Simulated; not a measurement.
# Bi4FeS6Se, PBE: a self-consistent calculation at fixed positions

Program: an electronic-structure code (development build), plane waves with its own PAW datasets. The cell is a crystal's, with a point defect. It was generated, and needn't be a real material.

## Input

Lengths are in Å, energies in eV and positions fractional. Keys for the starting density, mixing and convergence are left out.

```yaml
crystal:
  lattice:
    - [0.051259, 3.991045, -0.013538]
    - [6.238182, -1.913093, -0.012293]
    - [2.916178, 0.076996, -11.705087]
  atoms:
    - { symbol: Bi, position: [0.129745, 0.23933, 0.072953] }
    - { symbol: Bi, position: [0.868183, 0.766186, 0.927493] }
    - { symbol: Bi, position: [0.314573, 0.640316, 0.339193] }
    - { symbol: Bi, position: [0.679048, 0.368657, 0.661373] }
    - { symbol: Fe, position: [0.997306, 0.997672, 0.506867] }
    - { symbol: S, position: [0.968265, 0.940367, 0.309464] }
    - { symbol: Se, position: [0.014637, 0.052519, 0.699207] }
    - { symbol: S, position: [0.264785, 0.505653, 0.852822] }
    - { symbol: S, position: [0.743587, 0.483651, 0.136207] }
    - { symbol: S, position: [0.347133, 0.69646, 0.542206] }
    - { symbol: S, position: [0.640576, 0.29124, 0.446765] }
    - { symbol: S, position: [0.482752, 0.988103, 0.002753] }
kpoints:
  mp_grid: { grid: [5, 3, 2], shift: [0.0, 0.5, 0.0] }
magnetization:
  spin_polarized: false
scf:
  occupations: { method: fermi_dirac }
  lower_state_search: "off"
hamiltonian:
  pseudopotentials: { kind: paw }
  xc: pbe
basis:
  ecutwfc: 420
```

## Result

- Free energy: -64950.2169 eV per cell, -5412.5181 eV per atom (its zero depends on the PAW datasets)
- Energy extrapolated to zero smearing: -64950.1273 eV per cell
- Valence electrons: 128
- k-points at the start of the run: 16
- Spin: not polarised

Electrons near each atom are the smooth valence density's integral over a sphere (radii in Å: Bi 1.40, Fe 1.40, S 1.32, Se 1.40). The spheres may overlap, only waves up to 11 Å⁻¹ are summed, and the values aren't ionic charges.

| Atom | Electrons |
|---|---|
| Bi 1 | 12.67 |
| Bi 2 | 12.70 |
| Bi 3 | 12.67 |
| Bi 4 | 12.65 |
| Fe 5 | 15.25 |
| S 6 | 5.26 |
| Se 7 | 15.08 |
| S 8 | 5.21 |
| S 9 | 5.27 |
| S 10 | 5.26 |
| S 11 | 5.19 |
| S 12 | 5.34 |

Long-wave Fourier components of the smooth valence density, as its integral over the cell times exp(-iG·r), in electrons:

| h k l | d, Å | Re | Im |
|---|---|---|---|
| 0 0 1 | 11.696 | -10.1 | 9.88 |
| 0 1 0 | 6.072 | 10.7 | -2.31 |
| 0 1 1 | 6.025 | -0.80 | 9.11 |
| 0 0 2 | 5.848 | 14.4 | -6.18 |
| 0 1 -1 | 4.920 | -15.8 | -7.94 |
| 0 1 2 | 4.846 | -20.2 | -2.34 |
| 0 0 3 | 3.899 | 16.8 | -5.37 |
| 1 0 0 | 3.817 | 25.4 | -0.82 |
| 0 1 -2 | 3.776 | 38.7 | 8.05 |
| 1 -1 0 | 3.764 | 27.6 | 2.14 |
| 1 0 1 | 3.721 | -13.7 | 8.79 |
| 0 1 3 | 3.720 | -26.4 | -4.80 |
| 1 -1 -1 | 3.658 | -9.06 | -10.5 |
| 1 0 -1 | 3.543 | 9.61 | -8.47 |

This state isn't known to be the ground state.
